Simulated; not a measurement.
# Ge6Mn6Sc, r2SCAN: a self-consistent calculation at fixed positions

Program: an electronic-structure code (development build), plane waves with its own PAW datasets. The cell is strained, with displaced atoms. It was generated, and needn't be a real material.

## Input

Lengths are in Å, energies in eV and positions fractional. Keys for the starting density, mixing and convergence are left out.

```yaml
crystal:
  lattice:
    - [5.082651, -0.003507, 0.004216]
    - [-2.544363, 4.383156, 0.009708]
    - [0.006597, 0.02135, 7.965894]
  atoms:
    - { symbol: Ge, position: [0.958298, 0.963441, 0.182903] }
    - { symbol: Ge, position: [0.061272, 0.020439, 0.812548] }
    - { symbol: Mn, position: [0.49328, 0.982332, 0.230655] }
    - { symbol: Mn, position: [0.520592, 0.524571, 0.278548] }
    - { symbol: Mn, position: [0.957522, 0.43507, 0.262419] }
    - { symbol: Mn, position: [0.013411, 0.507945, 0.734032] }
    - { symbol: Mn, position: [0.475436, 0.516015, 0.776126] }
    - { symbol: Mn, position: [0.503307, 0.051579, 0.756383] }
    - { symbol: Sc, position: [0.043029, 0.010924, 0.480065] }
    - { symbol: Ge, position: [0.35035, 0.676726, 0.969383] }
    - { symbol: Ge, position: [0.664632, 0.262169, 0.978213] }
    - { symbol: Ge, position: [0.327434, 0.690699, 0.51396] }
    - { symbol: Ge, position: [0.697996, 0.353667, 0.506114] }
kpoints:
  mp_grid: { grid: [4, 4, 3], shift: [0.5, 0.5, 0.5] }
magnetization:
  spin_polarized: false
scf:
  occupations: { method: fermi_dirac }
  lower_state_search: "off"
hamiltonian:
  pseudopotentials: { kind: paw }
  xc: r2scan
basis:
  ecutwfc: 500
```

## Result

- Free energy: -51376.5211 eV per cell, -3952.0401 eV per atom (its zero depends on the PAW datasets)
- Energy extrapolated to zero smearing: -51376.2344 eV per cell
- Valence electrons: 185
- k-points at the start of the run: 24
- Spin: not polarised

Electrons near each atom are the smooth valence density's integral over a sphere (radii in Å: Ge 1.40, Mn 1.40, Sc 1.40). The spheres may overlap, only waves up to 11 Å⁻¹ are summed, and the values aren't ionic charges.

| Atom | Electrons |
|---|---|
| Ge 1 | 13.32 |
| Ge 2 | 13.32 |
| Mn 3 | 15.02 |
| Mn 4 | 14.91 |
| Mn 5 | 14.98 |
| Mn 6 | 15.36 |
| Mn 7 | 15.45 |
| Mn 8 | 15.71 |
| Sc 9 | 9.78 |
| Ge 10 | 13.76 |
| Ge 11 | 13.67 |
| Ge 12 | 13.51 |
| Ge 13 | 13.59 |

Long-wave Fourier components of the smooth valence density, as its integral over the cell times exp(-iG·r), in electrons:

| h k l | d, Å | Re | Im |
|---|---|---|---|
| 0 0 1 | 7.966 | -0.27 | 4.97 |
| 1 -1 0 | 4.399 | -22.7 | 1.30 |
| 1 0 0 | 4.394 | -17.3 | -0.57 |
| 0 1 0 | 4.381 | -10.8 | -2.77 |
| 0 0 2 | 3.983 | -35.0 | 11.7 |
| 1 0 1 | 3.854 | 7.58 | -2.84 |
| 1 -1 -1 | 3.853 | -3.75 | 9.25 |
| 1 -1 1 | 3.849 | 4.85 | 0.66 |
| 0 1 1 | 3.848 | 13.1 | -5.30 |
| 1 0 -1 | 3.841 | -20.0 | 4.32 |
| 0 1 -1 | 3.830 | 7.15 | 2.43 |
| 1 0 2 | 2.957 | -0.38 | -8.13 |
| 0 1 2 | 2.955 | 1.55 | -5.29 |
| 1 -1 -2 | 2.954 | -9.72 | -7.85 |

This state isn't known to be the ground state.
